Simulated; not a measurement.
# Ca2Pd6O8, a composed functional: a self-consistent calculation at fixed positions

Program: an electronic-structure code (development build), plane waves with its own PAW datasets. The cell is strained, with displaced atoms. It was generated, and needn't be a real material.

## Input

Lengths are in Å, energies in eV and positions fractional. Keys for the starting density, mixing and convergence are left out.

```yaml
crystal:
  lattice:
    - [5.756605, 0.118981, -0.006509]
    - [0.118981, 5.784132, -0.014866]
    - [-0.006509, -0.014866, 5.686816]
  atoms:
    - { symbol: Ca, position: [0.998492, 0.972065, 0.993665] }
    - { symbol: Ca, position: [0.50523, 0.51576, 0.496538] }
    - { symbol: Pd, position: [0.23708, 0.014653, 0.509482], spin: 1.0 }
    - { symbol: Pd, position: [0.505511, 0.740104, 0.004381], spin: 1.0 }
    - { symbol: Pd, position: [0.748236, 0.984712, 0.516314], spin: 1.0 }
    - { symbol: Pd, position: [0.473534, 0.223628, 0.994708], spin: 1.0 }
    - { symbol: Pd, position: [0.985676, 0.505263, 0.727893], spin: 1.0 }
    - { symbol: Pd, position: [0.015168, 0.51028, 0.270775], spin: 1.0 }
    - { symbol: O, position: [0.239251, 0.263608, 0.200499] }
    - { symbol: O, position: [0.238069, 0.720346, 0.713208] }
    - { symbol: O, position: [0.764237, 0.745653, 0.246912] }
    - { symbol: O, position: [0.766364, 0.205812, 0.738234] }
    - { symbol: O, position: [0.742635, 0.772273, 0.78875] }
    - { symbol: O, position: [0.761516, 0.231526, 0.268579] }
    - { symbol: O, position: [0.2461, 0.274714, 0.769951] }
    - { symbol: O, position: [0.245575, 0.745754, 0.219412] }
kpoints:
  mp_grid: { grid: [3, 3, 3], shift: [0.5, 0.5, 0.0] }
magnetization:
  spin_polarized: true
scf:
  occupations: { method: fermi_dirac, width: 0.0599 }
hamiltonian:
  pseudopotentials: { kind: paw }
  xc: { exchange: r2scan, correlation: pbesol }
basis:
  ecutwfc: 500
```

## Result

- Free energy: -50170.8387 eV per cell, -3135.6774 eV per atom (its zero depends on the PAW datasets)
- Energy extrapolated to zero smearing: -50170.8240 eV per cell
- Valence electrons: 176
- k-points at the start of the run: 14
- Spin: collinear, with every site's spin moment under 0.01 μB

Electrons near each atom are the smooth valence density's integral over a sphere (radii in Å: Ca 1.40, Pd 1.40, O 0.95). The spheres may overlap, only waves up to 11 Å⁻¹ are summed, and the values aren't ionic charges.

| Atom | Electrons |
|---|---|
| Ca 1 | 8.68 |
| Ca 2 | 8.52 |
| Pd 3 | 17.28 |
| Pd 4 | 17.85 |
| Pd 5 | 18.03 |
| Pd 6 | 17.96 |
| Pd 7 | 17.63 |
| Pd 8 | 17.80 |
| O 9 | 5.83 |
| O 10 | 5.72 |
| O 11 | 5.78 |
| O 12 | 5.79 |
| O 13 | 5.86 |
| O 14 | 5.65 |
| O 15 | 5.79 |
| O 16 | 5.78 |

Long-wave Fourier components of the smooth valence density, as its integral over the cell times exp(-iG·r), in electrons:

| h k l | d, Å | Re | Im |
|---|---|---|---|
| 0 1 0 | 5.780 | 1.80 | 4.18 |
| 1 0 0 | 5.753 | 3.56 | -1.75 |
| 0 0 1 | 5.687 | -1.54 | 2.75 |
| 1 1 0 | 4.164 | -20.0 | 5.23 |
| 0 1 -1 | 4.064 | -10.3 | -2.86 |
| 1 0 -1 | 4.049 | -15.7 | -3.46 |
| 0 1 1 | 4.043 | -7.26 | 3.61 |
| 1 0 1 | 4.040 | -21.2 | -3.66 |
| 1 -1 0 | 3.996 | -8.84 | 3.55 |
| 1 1 -1 | 3.368 | -2.31 | 1.67 |
| 1 1 1 | 3.352 | -4.11 | 0.55 |
| 1 -1 1 | 3.273 | 4.77 | -0.49 |
| 1 -1 -1 | 3.266 | 6.37 | -1.87 |
| 0 2 0 | 2.890 | 0.26 | -8.42 |

This state isn't known to be the ground state.
